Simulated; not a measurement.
# CoHf, r2SCAN: a self-consistent calculation at fixed positions

Program: an electronic-structure code (development build), plane waves with its own PAW datasets. The cell is a known structure type with other elements put in, then strained and with its atoms displaced. It was generated, and needn't be a real material.

## Input

Lengths are in Å, energies in eV and positions fractional. Keys for the starting density, mixing and convergence are left out.

```yaml
crystal:
  lattice:
    - [3.03509, 0.069223, 0.053858]
    - [0.069223, 3.299888, -0.017237]
    - [0.053858, -0.017237, 3.163564]
  atoms:
    - { symbol: Co, position: [0.481746, 0.495672, 0.511167], spin: 3.0 }
    - { symbol: Hf, position: [0.020138, 0.995545, 0.031335] }
kpoints:
  mp_grid: { grid: [6, 6, 6], shift: [0.5, 0.0, 0.0] }
magnetization:
  spin_polarized: true
scf:
  occupations: { method: methfessel_paxton, width: 0.0242 }
hamiltonian:
  pseudopotentials: { kind: paw }
  xc: r2scan
basis:
  ecutwfc: 500
```

## Result

- Free energy: -20865.3144 eV per cell, -10432.6572 eV per atom (its zero depends on the PAW datasets)
- Energy extrapolated to zero smearing: -20865.3143 eV per cell
- Valence electrons: 43
- k-points at the start of the run: 108
- Spin: collinear
- Total spin moment of the cell: about 1.0 μB

Electrons near each atom are the smooth valence density's integral over a sphere (radii in Å: Co 1.39, Hf 1.40). The spheres may overlap, only waves up to 11 Å⁻¹ are summed, and the values aren't ionic charges. The spin moments are the program's own, from other spheres that don't overlap.

| Atom | Electrons | Spin moment, μB |
|---|---|---|
| Co 1 | 16.83 | 1.43 |
| Hf 2 | 24.10 | -0.15 |

Long-wave Fourier components of the smooth valence density, as its integral over the cell times exp(-iG·r), in electrons:

| h k l | d, Å | Re | Im |
|---|---|---|---|
| 0 1 0 | 3.297 | 5.21 | 0.16 |
| 0 0 1 | 3.162 | 4.70 | -2.62 |
| 1 0 0 | 3.032 | 4.75 | -3.68 |
| 0 1 -1 | 2.296 | 24.3 | 4.16 |
| 1 1 0 | 2.282 | 24.4 | 0.13 |
| 0 1 1 | 2.269 | 24.2 | -2.78 |
| 1 0 1 | 2.228 | 23.3 | -3.85 |
| 1 -1 0 | 2.184 | 23.4 | -1.15 |
| 1 0 -1 | 2.151 | 23.1 | 2.78 |
| 1 1 1 | 1.867 | 1.83 | -3.90 |
| 1 1 -1 | 1.835 | 2.33 | -0.77 |
| 1 -1 1 | 1.826 | 1.49 | -3.89 |
| 1 -1 -1 | 1.770 | 2.05 | -0.89 |
| 0 2 0 | 1.649 | 17.1 | 0.95 |

This state isn't known to be the ground state.
